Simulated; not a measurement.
# YbAs, PBE with spin-orbit coupling: a self-consistent calculation at fixed positions

Program: an electronic-structure code (development build), plane waves with its own PAW datasets. The cell is a known structure type with other elements put in, at an estimated volume. It was generated, and needn't be a real material.

## Input

Lengths are in Å, energies in eV and positions fractional. Keys for the starting density, mixing and convergence are left out.

```yaml
crystal:
  lattice:
    - [0.0, 2.836392, 2.836392]
    - [2.836392, 0.0, 2.836392]
    - [2.836392, 2.836392, 0.0]
  atoms:
    - { symbol: Yb, position: [0.5, 0.5, 0.5] }
    - { symbol: As, position: [0.0, 0.0, 0.0] }
kpoints:
  mp_grid: { grid: [6, 6, 6], shift: [0.0, 0.0, 0.0] }
magnetization:
  noncollinear: true
  spin_orbit: true
scf:
  occupations: { method: fermi_dirac }
hamiltonian:
  pseudopotentials: { kind: paw_fr }
  xc: pbe
basis:
  ecutwfc: 420
```

## Result

- Free energy: -18669.6684 eV per cell, -9334.8342 eV per atom (its zero depends on the PAW datasets)
- Energy extrapolated to zero smearing: -18669.5884 eV per cell
- Valence electrons: 39
- k-points at the start of the run: 16
- Spin: spinor wavefunctions, with every site's spin moment under 0.01 μB

Electrons near each atom are the smooth valence density's integral over a sphere (radii in Å: Yb 1.40, As 1.40). The spheres may overlap, only waves up to 11 Å⁻¹ are summed, and the values aren't ionic charges.

| Atom | Electrons |
|---|---|
| Yb 1 | 22.04 |
| As 2 | 14.23 |

Long-wave Fourier components of the smooth valence density, as its integral over the cell times exp(-iG·r), in electrons:

| h k l | d, Å | Re | Im |
|---|---|---|---|
| 0 0 1 | 3.275 | -6.49 | 0.00 |
| 0 1 0 | 3.275 | -6.49 | 0.00 |
| 1 0 0 | 3.275 | -6.49 | 0.00 |
| 1 1 1 | 3.275 | -6.49 | 0.00 |
| 0 1 1 | 2.836 | 25.5 | 0.00 |
| 1 0 1 | 2.836 | 25.5 | 0.00 |
| 1 1 0 | 2.836 | 25.5 | 0.00 |
| 1 2 1 | 2.006 | 19.0 | 0.00 |
| 2 1 1 | 2.006 | 19.0 | 0.00 |
| 0 1 -1 | 2.006 | 19.0 | 0.00 |
| 1 0 -1 | 2.006 | 19.0 | 0.00 |
| 1 1 2 | 2.006 | 19.0 | 0.00 |
| 1 -1 0 | 2.006 | 19.0 | 0.00 |
| 0 1 2 | 1.710 | -3.83 | 0.00 |

This state isn't known to be the ground state.
